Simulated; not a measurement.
# YKS2, PBE: a self-consistent calculation at fixed positions

Program: an electronic-structure code (development build), plane waves with its own PAW datasets. The cell is a slab in vacuum. It was generated, and needn't be a real material.

## Input

Lengths are in Å, energies in eV and positions fractional. Keys for the starting density, mixing and convergence are left out.

```yaml
crystal:
  lattice:
    - [3.96106, 0.0, 0.0]
    - [2.20788, -7.416649, 0.0]
    - [0.0, 0.0, 16.471349]
  atoms:
    - { symbol: "Y", position: [0.958397, 0.575497, 0.190148] }
    - { symbol: K, position: [0.129018, 0.028785, 0.068476] }
    - { symbol: S, position: [0.504739, 0.376119, 0.124699] }
    - { symbol: S, position: [0.782325, 0.758806, 0.022405] }
kpoints:
  mp_grid: { grid: [5, 3, 1], shift: [0.5, 0.5, 0.0] }
magnetization:
  spin_polarized: false
scf:
  occupations: { method: fermi_dirac }
  lower_state_search: "off"
hamiltonian:
  pseudopotentials: { kind: paw }
  xc: pbe
basis:
  ecutwfc: 420
```

## Result

- Free energy: -7192.4768 eV per cell, -1798.1192 eV per atom (its zero depends on the PAW datasets)
- Energy extrapolated to zero smearing: -7192.4103 eV per cell
- Valence electrons: 32
- k-points at the start of the run: 8
- Spin: not polarised

Electrons near each atom are the smooth valence density's integral over a sphere (radii in Å: Y 1.40, K 1.40, S 1.32). The spheres may overlap, only waves up to 11 Å⁻¹ are summed, and the values aren't ionic charges.

| Atom | Electrons |
|---|---|
| Y 1 | 8.77 |
| K 2 | 7.87 |
| S 3 | 5.25 |
| S 4 | 5.05 |

Long-wave Fourier components of the smooth valence density, as its integral over the cell times exp(-iG·r), in electrons:

| h k l | d, Å | Re | Im |
|---|---|---|---|
| 0 0 1 | 16.471 | 22.0 | -18.3 |
| 0 0 2 | 8.236 | 3.76 | -19.8 |
| 0 1 0 | 7.417 | -4.09 | 4.46 |
| 0 1 1 | 6.763 | 2.72 | 9.81 |
| 0 1 -1 | 6.763 | 0.22 | -3.87 |
| 0 1 2 | 5.511 | 9.72 | 4.34 |
| 0 1 -2 | 5.511 | 10.7 | -1.79 |
| 0 0 3 | 5.490 | -4.58 | -9.02 |
| 0 1 3 | 4.413 | 7.34 | -4.29 |
| 0 1 -3 | 4.413 | 12.8 | 9.67 |
| 0 0 4 | 4.118 | -1.34 | -1.47 |
| 1 1 0 | 3.855 | -3.92 | -0.10 |
| 1 0 0 | 3.796 | 7.33 | 1.02 |
| 1 1 1 | 3.753 | 0.15 | 1.72 |

This state isn't known to be the ground state.
